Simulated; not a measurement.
# Ga2Ir2Sr, LDA: a self-consistent calculation at fixed positions

Program: an electronic-structure code (development build), plane waves with its own PAW datasets. The cell is a known structure type with other elements put in, at an estimated volume. It was generated, and needn't be a real material.

## Input

Lengths are in Å, energies in eV and positions fractional. Keys for the starting density, mixing and convergence are left out.

```yaml
crystal:
  lattice:
    - [0.0, 4.262186, 0.0]
    - [4.262186, 0.0, 0.0]
    - [2.131093, 2.131093, -5.243332]
  atoms:
    - { symbol: Ga, position: [0.372, 0.372, 0.256] }
    - { symbol: Ga, position: [0.628, 0.628, 0.744] }
    - { symbol: Ir, position: [0.75, 0.25, 0.5], spin: 1, spin_axis: [-0.8955, 0.42096, 0.14449] }
    - { symbol: Ir, position: [0.25, 0.75, 0.5], spin: 1, spin_axis: [-0.89432, 0.04302, -0.44535] }
    - { symbol: Sr, position: [0.0, 0.0, 0.0] }
kpoints:
  mp_grid: { grid: [5, 5, 4], shift: [0.0, 0.0, 0.5] }
magnetization:
  noncollinear: true
  spin_orbit: false
scf:
  occupations: { method: cold, width: 0.0301 }
hamiltonian:
  pseudopotentials: { kind: paw }
  xc: lda
basis:
  ecutwfc: 420
```

## Result

- Free energy: -34187.7942 eV per cell, -6837.5588 eV per atom (its zero depends on the PAW datasets)
- Energy extrapolated to zero smearing: -34187.7942 eV per cell
- Valence electrons: 70
- k-points at the start of the run: 30
- Spin: spinor wavefunctions, with every site's spin moment under 0.01 μB

Electrons near each atom are the smooth valence density's integral over a sphere (radii in Å: Ga 1.40, Ir 1.40, Sr 1.40). The spheres may overlap, only waves up to 11 Å⁻¹ are summed, and the values aren't ionic charges.

| Atom | Electrons |
|---|---|
| Ga 1 | 12.55 |
| Ga 2 | 12.55 |
| Ir 3 | 16.02 |
| Ir 4 | 16.02 |
| Sr 5 | 8.05 |

Long-wave Fourier components of the smooth valence density, as its integral over the cell times exp(-iG·r), in electrons:

| h k l | d, Å | Re | Im |
|---|---|---|---|
| 0 0 1 | 5.243 | -21.9 | 0.00 |
| 0 1 0 | 3.949 | -8.26 | 0.00 |
| 0 1 1 | 3.949 | -8.26 | 0.00 |
| 1 0 0 | 3.949 | -8.26 | 0.00 |
| 1 0 1 | 3.949 | -8.26 | 0.00 |
| 1 1 1 | 3.014 | 2.93 | 0.00 |
| 1 -1 0 | 3.014 | 2.92 | 0.00 |
| 0 1 2 | 2.703 | 16.8 | 0.00 |
| 0 1 -1 | 2.703 | 16.8 | 0.00 |
| 1 0 2 | 2.703 | 16.8 | 0.00 |
| 1 0 -1 | 2.703 | 16.8 | 0.00 |
| 0 0 2 | 2.622 | 4.06 | 0.00 |
| 1 1 0 | 2.613 | 20.3 | 0.00 |
| 1 1 2 | 2.613 | 20.3 | 0.00 |

This state isn't known to be the ground state.
